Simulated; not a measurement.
# AlSr, PBE: a self-consistent calculation at fixed positions

Program: an electronic-structure code (development build), plane waves with its own PAW datasets. The system is an isolated atom, molecule or cluster in a periodic box.

## Input

Lengths are in Å, energies in eV and positions fractional. Keys for the starting density, mixing and convergence are left out.

```yaml
crystal:
  lattice:
    - [7.037521, 0.0, 0.0]
    - [0.0, 8.931872, 0.0]
    - [0.0, 0.0, 10.64166]
  atoms:
    - { symbol: Al, position: [0.79452, 0.549779, 0.41035] }
    - { symbol: Sr, position: [0.841215, 0.799284, 0.550268] }
kpoints:
  mp_grid: { grid: [1, 1, 1], shift: [0.0, 0.0, 0.0] }
magnetization:
  spin_polarized: false
scf:
  occupations: { method: fermi_dirac }
  lower_state_search: "off"
hamiltonian:
  pseudopotentials: { kind: paw }
  xc: pbe
basis:
  ecutwfc: 420
```

## Result

- Free energy: -4076.8600 eV per cell, -2038.4300 eV per atom (its zero depends on the PAW datasets)
- Energy extrapolated to zero smearing: -4076.7196 eV per cell
- Valence electrons: 13
- k-points at the start of the run: 1
- Spin: not polarised

Electrons near each atom are the smooth valence density's integral over a sphere (radii in Å: Al 1.40, Sr 1.40). The spheres may overlap, only waves up to 11 Å⁻¹ are summed, and the values aren't ionic charges.

| Atom | Electrons |
|---|---|
| Al 1 | 1.74 |
| Sr 2 | 8.01 |

Long-wave Fourier components of the smooth valence density, as its integral over the cell times exp(-iG·r), in electrons:

| h k l | d, Å | Re | Im |
|---|---|---|---|
| 0 0 1 | 10.642 | -10.8 | 1.39 |
| 0 1 0 | 8.932 | 0.18 | 9.11 |
| 1 0 0 | 7.037 | 5.01 | 9.01 |
| 0 1 1 | 6.841 | -2.50 | -6.02 |
| 0 1 -1 | 6.841 | 1.47 | -9.82 |
| 1 0 1 | 5.870 | -5.27 | -6.69 |
| 1 0 -1 | 5.870 | -3.44 | -8.64 |
| 1 1 0 | 5.528 | -5.77 | 4.03 |
| 1 -1 0 | 5.528 | 7.16 | -3.86 |
| 0 0 2 | 5.321 | 6.58 | -2.80 |
| 1 1 1 | 4.905 | 2.67 | -4.68 |
| 1 1 -1 | 4.905 | 7.36 | -3.06 |
| 1 -1 1 | 4.905 | -6.73 | 5.16 |
| 1 -1 -1 | 4.905 | -6.08 | 1.13 |

This state isn't known to be the ground state.
